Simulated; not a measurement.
# CdCl2, PBEsol: a self-consistent calculation at fixed positions

Program: an electronic-structure code (development build), plane waves with its own PAW datasets. The cell is a known structure type with other elements put in, at an estimated volume. It was generated, and needn't be a real material.

## Input

Lengths are in Å, energies in eV and positions fractional. Keys for the starting density, mixing and convergence are left out.

```yaml
crystal:
  lattice:
    - [3.697201, 0.0, 0.0]
    - [-1.8486, 3.201872, 0.0]
    - [0.0, -2.134578, 6.028]
  atoms:
    - { symbol: Cd, position: [0.0, 0.0, 0.0] }
    - { symbol: Cl, position: [0.25, 0.5, 0.75] }
    - { symbol: Cl, position: [0.75, 0.5, 0.25] }
kpoints:
  mp_grid: { grid: [6, 6, 3], shift: [0.0, 0.0, 0.0] }
magnetization:
  spin_polarized: false
scf:
  occupations: { method: cold, width: 0.0718 }
  lower_state_search: "off"
hamiltonian:
  pseudopotentials: { kind: paw }
  xc: pbesol
basis:
  ecutwfc: 420
```

## Result

- Free energy: -10308.8970 eV per cell, -3436.2990 eV per atom (its zero depends on the PAW datasets)
- Energy extrapolated to zero smearing: -10308.8970 eV per cell
- Valence electrons: 34
- k-points at the start of the run: 34
- Spin: not polarised

Electrons near each atom are the smooth valence density's integral over a sphere (radii in Å: Cd 1.40, Cl 1.28). The spheres may overlap, only waves up to 11 Å⁻¹ are summed, and the values aren't ionic charges.

| Atom | Electrons |
|---|---|
| Cd 1 | 18.67 |
| Cl 2 | 6.20 |
| Cl 3 | 6.20 |

Long-wave Fourier components of the smooth valence density, as its integral over the cell times exp(-iG·r), in electrons:

| h k l | d, Å | Re | Im |
|---|---|---|---|
| 0 0 1 | 6.028 | 17.7 | 0.00 |
| 1 0 0 | 3.153 | 13.8 | 0.00 |
| 1 -1 0 | 3.153 | 13.8 | 0.00 |
| 0 1 -1 | 3.153 | 13.8 | 0.00 |
| 0 1 0 | 3.018 | 6.43 | 0.00 |
| 1 0 -1 | 3.018 | 6.43 | 0.00 |
| 1 -1 1 | 3.018 | 6.43 | 0.00 |
| 0 0 2 | 3.014 | 6.47 | 0.00 |
| 0 1 -2 | 2.613 | 17.7 | 0.00 |
| 1 0 1 | 2.613 | 17.7 | 0.00 |
| 1 -1 -1 | 2.613 | 17.7 | 0.00 |
| 1 0 -2 | 2.397 | 11.2 | 0.00 |
| 1 -1 2 | 2.397 | 11.2 | 0.00 |
| 0 1 1 | 2.397 | 11.2 | 0.00 |

This state isn't known to be the ground state.
